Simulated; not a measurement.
# Y4Pd8Sn4, r2SCAN: a self-consistent calculation at fixed positions

Program: an electronic-structure code (development build), plane waves with its own PAW datasets. The cell is a slab in vacuum. It was generated, and needn't be a real material.

## Input

Lengths are in Å, energies in eV and positions fractional. Keys for the starting density, mixing and convergence are left out.

```yaml
crystal:
  lattice:
    - [4.728954, 0.0, 0.0]
    - [-0.019113, 4.715159, 0.0]
    - [0.0, 0.0, 28.73378771]
  atoms:
    - { symbol: "Y", position: [0.863865, 0.133263, 0.35189328] }
    - { symbol: "Y", position: [0.354296, 0.622844, 0.46680999] }
    - { symbol: "Y", position: [0.874697, 0.109826, 0.59141389] }
    - { symbol: "Y", position: [0.378294, 0.657944, 0.70418101] }
    - { symbol: Pd, position: [0.41074, 0.133461, 0.30302801] }
    - { symbol: Pd, position: [0.908621, 0.660862, 0.41367213] }
    - { symbol: Pd, position: [0.456246, 0.132218, 0.52341825] }
    - { symbol: Pd, position: [0.895712, 0.625372, 0.63893497] }
    - { symbol: Pd, position: [0.918382, 0.620483, 0.29581899] }
    - { symbol: Pd, position: [0.381037, 0.12177, 0.41422544] }
    - { symbol: Pd, position: [0.875547, 0.630439, 0.53096715] }
    - { symbol: Pd, position: [0.343208, 0.107399, 0.63881013] }
    - { symbol: Sn, position: [0.376601, 0.636414, 0.35431106] }
    - { symbol: Sn, position: [0.887776, 0.163656, 0.48149703] }
    - { symbol: Sn, position: [0.373559, 0.622479, 0.5824008] }
    - { symbol: Sn, position: [0.872752, 0.144263, 0.69540873] }
kpoints:
  mp_grid: { grid: [4, 4, 1], shift: [0.0, 0.5, 0.0] }
magnetization:
  spin_polarized: false
scf:
  occupations: { method: fermi_dirac }
  lower_state_search: "off"
hamiltonian:
  pseudopotentials: { kind: paw }
  xc: r2scan
efield:
  axis: 3
  dipole_correction: true
basis:
  ecutwfc: 500
```

## Result

- Free energy: -95488.2967 eV per cell, -5968.0185 eV per atom (its zero depends on the PAW datasets)
- Energy extrapolated to zero smearing: -95488.1698 eV per cell
- Valence electrons: 244
- k-points at the start of the run: 8
- Spin: not polarised

Electrons near each atom are the smooth valence density's integral over a sphere (radii in Å: Y 1.40, Pd 1.40, Sn 1.40). The spheres may overlap, only waves up to 11 Å⁻¹ are summed, and the values aren't ionic charges.

| Atom | Electrons |
|---|---|
| Y 1 | 8.99 |
| Y 2 | 9.06 |
| Y 3 | 9.17 |
| Y 4 | 8.75 |
| Pd 5 | 17.28 |
| Pd 6 | 17.40 |
| Pd 7 | 17.57 |
| Pd 8 | 17.47 |
| Pd 9 | 17.18 |
| Pd 10 | 17.37 |
| Pd 11 | 17.49 |
| Pd 12 | 17.49 |
| Sn 13 | 12.34 |
| Sn 14 | 12.51 |
| Sn 15 | 12.38 |
| Sn 16 | 12.35 |

Long-wave Fourier components of the smooth valence density, as its integral over the cell times exp(-iG·r), in electrons:

| h k l | d, Å | Re | Im |
|---|---|---|---|
| 0 0 1 | 28.734 | -168 | -6.31 |
| 0 0 2 | 14.367 | 23.3 | 0.01 |
| 0 0 3 | 9.578 | 50.4 | 11.1 |
| 0 0 4 | 7.183 | -20.7 | -9.13 |
| 0 0 5 | 5.747 | -26.6 | -5.92 |
| 0 0 6 | 4.789 | 21.9 | 12.2 |
| 1 0 0 | 4.729 | 2.72 | 0.01 |
| 0 1 0 | 4.715 | 1.94 | 1.47 |
| 1 0 1 | 4.666 | -4.09 | 4.02 |
| 1 0 -1 | 4.666 | 3.62 | -5.42 |
| 0 1 1 | 4.653 | 0.67 | 2.96 |
| 0 1 -1 | 4.653 | -3.70 | -4.66 |
| 1 0 2 | 4.492 | 1.58 | -1.95 |
| 1 0 -2 | 4.492 | -8.77 | 9.01 |

This state isn't known to be the ground state.
